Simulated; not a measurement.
# Li4Fe2Si2O8, a composed functional: a self-consistent calculation at fixed positions

Program: an electronic-structure code (development build), plane waves with its own PAW datasets. The cell matches entry 7021867 of the Crystallography Open Database, at 1.028 times its volume per atom.

## Input

Lengths are in Å, energies in eV and positions fractional. Keys for the starting density, mixing and convergence are left out.

```yaml
crystal:
  lattice:
    - [6.33668139, 0.0, 0.0]
    - [0.0, 5.40174133, 0.0]
    - [0.0, 0.0, 5.01889053]
  atoms:
    - { symbol: Li, position: [0.24615, 0.33081, 0.00692] }
    - { symbol: Li, position: [0.25385, 0.66919, 0.50692] }
    - { symbol: Li, position: [0.75385, 0.33081, 0.00692] }
    - { symbol: Li, position: [0.74615, 0.66919, 0.50692] }
    - { symbol: Fe, position: [0.5, 0.82806, 0.99801] }
    - { symbol: Fe, position: [0.0, 0.17194, 0.49801] }
    - { symbol: Si, position: [0.0, 0.83175, 0.00943] }
    - { symbol: Si, position: [0.5, 0.16825, 0.50943] }
    - { symbol: O, position: [0.21837, 0.68523, 0.89528] }
    - { symbol: O, position: [0.28163, 0.31477, 0.39528] }
    - { symbol: O, position: [0.78163, 0.68523, 0.89528] }
    - { symbol: O, position: [0.71837, 0.31477, 0.39528] }
    - { symbol: O, position: [0.0, 0.12537, 0.92156] }
    - { symbol: O, position: [0.5, 0.87463, 0.42156] }
    - { symbol: O, position: [0.5, 0.17326, 0.84733] }
    - { symbol: O, position: [0.0, 0.82674, 0.34733] }
kpoints:
  mp_grid: { grid: [3, 4, 4], shift: [0.5, 0.0, 0.5] }
magnetization:
  spin_polarized: false
scf:
  occupations: { method: fermi_dirac }
  lower_state_search: "off"
hamiltonian:
  pseudopotentials: { kind: paw }
  xc:
    exchange: { pbe: { weight: 1.0, kappa: 1.285, mu: 0.2235 } }
    correlation: lda
basis:
  ecutwfc: 420
```

## Result

- Free energy: -15793.2477 eV per cell, -987.0780 eV per atom (its zero depends on the PAW datasets)
- Energy extrapolated to zero smearing: -15793.0167 eV per cell
- Valence electrons: 100
- k-points at the start of the run: 12
- Spin: not polarised

Electrons near each atom are the smooth valence density's integral over a sphere (radii in Å: Li 1.40, Fe 1.40, Si 1.40, O 0.95). The spheres may overlap, only waves up to 11 Å⁻¹ are summed, and the values aren't ionic charges.

| Atom | Electrons |
|---|---|
| Li 1 | 3.57 |
| Li 2 | 3.57 |
| Li 3 | 3.57 |
| Li 4 | 3.57 |
| Fe 5 | 15.60 |
| Fe 6 | 15.60 |
| Si 7 | 6.41 |
| Si 8 | 6.41 |
| O 9 | 5.83 |
| O 10 | 5.83 |
| O 11 | 5.83 |
| O 12 | 5.83 |
| O 13 | 5.85 |
| O 14 | 5.85 |
| O 15 | 5.83 |
| O 16 | 5.83 |

Long-wave Fourier components of the smooth valence density, as its integral over the cell times exp(-iG·r), in electrons:

| h k l | d, Å | Re | Im |
|---|---|---|---|
| 0 1 0 | 5.402 | 15.3 | 0.00 |
| 1 1 0 | 4.111 | 0.00 | -14.4 |
| 1 -1 0 | 4.111 | 0.00 | 14.4 |
| 1 0 1 | 3.934 | -15.7 | -1.60 |
| 1 0 -1 | 3.934 | -15.7 | 1.60 |
| 0 1 1 | 3.677 | -1.04 | 20.5 |
| 0 1 -1 | 3.677 | 1.04 | 20.5 |
| 1 1 1 | 3.180 | -7.95 | -1.51 |
| 1 1 -1 | 3.180 | -7.95 | 1.51 |
| 1 -1 1 | 3.180 | -7.95 | -1.51 |
| 1 -1 -1 | 3.180 | -7.95 | 1.51 |
| 2 0 0 | 3.168 | 19.1 | 0.00 |
| 2 1 0 | 2.733 | 30.8 | 0.00 |
| 2 -1 0 | 2.733 | 30.8 | 0.00 |

This state isn't known to be the ground state.
